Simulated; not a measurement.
# As2Co2Se6, a composed functional: a self-consistent calculation at fixed positions

Program: an electronic-structure code (development build), plane waves with its own PAW datasets. The cell is a known structure type with other elements put in, at an estimated volume. It was generated, and needn't be a real material.

## Input

Lengths are in Å, energies in eV and positions fractional. Keys for the starting density, mixing and convergence are left out.

```yaml
crystal:
  lattice:
    - [6.414247, 0.0, 0.0]
    - [-3.207123, 5.554902, 0.0]
    - [-3.207123, 1.851634, 6.757227]
  atoms:
    - { symbol: As, position: [0.5569, 0.4431, 0.6707] }
    - { symbol: Co, position: [0.8313, 0.1687, 0.4939] }
    - { symbol: Co, position: [0.1658, 0.8342, 0.4974] }
    - { symbol: Se, position: [0.5697, 0.0582, 0.7438] }
    - { symbol: Se, position: [0.9418, 0.7677, 0.7438] }
    - { symbol: Se, position: [0.2323, 0.4303, 0.7438] }
    - { symbol: As, position: [0.4437, 0.5563, 0.3311] }
    - { symbol: Se, position: [0.4115, 0.917, 0.24] }
    - { symbol: Se, position: [0.083, 0.2545, 0.24] }
    - { symbol: Se, position: [0.7455, 0.5885, 0.24] }
kpoints:
  mp_grid: { grid: [2, 2, 2], shift: [0, 0, 0] }
magnetization:
  spin_polarized: false
scf:
  occupations: { method: fermi_dirac }
hamiltonian:
  pseudopotentials: { kind: paw }
  xc:
    exchange: pbe
    correlation: pbe
    exx: { coeff: 0.197, omega: 0.133 }
basis:
  ecutwfc: 420
```

## Result

The hybrid ran on the mesh above. Its free energy and density were then corrected to a 4×4×3 mesh, by adding the change that a PBE run showed between the two meshes.

- Free energy: -52782.2354 eV per cell, -5278.2235 eV per atom (its zero depends on the PAW datasets)
- Valence electrons: 160
- k-points at the start of the run: 4
- Spin: not polarised

Electrons near each atom are the smooth valence density's integral over a sphere (radii in Å: As 1.40, Co 1.39, Se 1.40). The spheres may overlap, only waves up to 11 Å⁻¹ are summed, and the values aren't ionic charges.

| Atom | Electrons |
|---|---|
| As 1 | 14.40 |
| Co 2 | 16.09 |
| Co 3 | 16.20 |
| Se 4 | 14.97 |
| Se 5 | 14.97 |
| Se 6 | 14.97 |
| As 7 | 14.73 |
| Se 8 | 15.07 |
| Se 9 | 15.07 |
| Se 10 | 15.07 |

Long-wave Fourier components of the smooth valence density, as its integral over the cell times exp(-iG·r), in electrons:

| h k l | d, Å | Re | Im |
|---|---|---|---|
| 0 0 1 | 6.757 | -43.7 | -0.78 |
| 1 0 0 | 5.357 | -7.10 | -3.14 |
| 1 -1 -1 | 5.357 | -7.10 | 3.14 |
| 0 1 0 | 5.357 | -7.10 | 3.14 |
| 0 1 1 | 4.871 | 1.18 | 1.60 |
| 1 0 -1 | 4.871 | 1.18 | -1.60 |
| 1 -1 0 | 4.871 | 1.18 | 1.60 |
| 1 0 1 | 3.744 | -7.88 | 1.41 |
| 1 -1 -2 | 3.744 | -7.88 | -1.41 |
| 0 1 -1 | 3.744 | -7.88 | -1.41 |
| 0 0 2 | 3.379 | -54.1 | -5.52 |
| 0 1 2 | 3.275 | 16.6 | -2.23 |
| 1 0 -2 | 3.275 | 16.6 | 2.23 |
| 1 -1 1 | 3.275 | 16.6 | -2.23 |

This state isn't known to be the ground state.
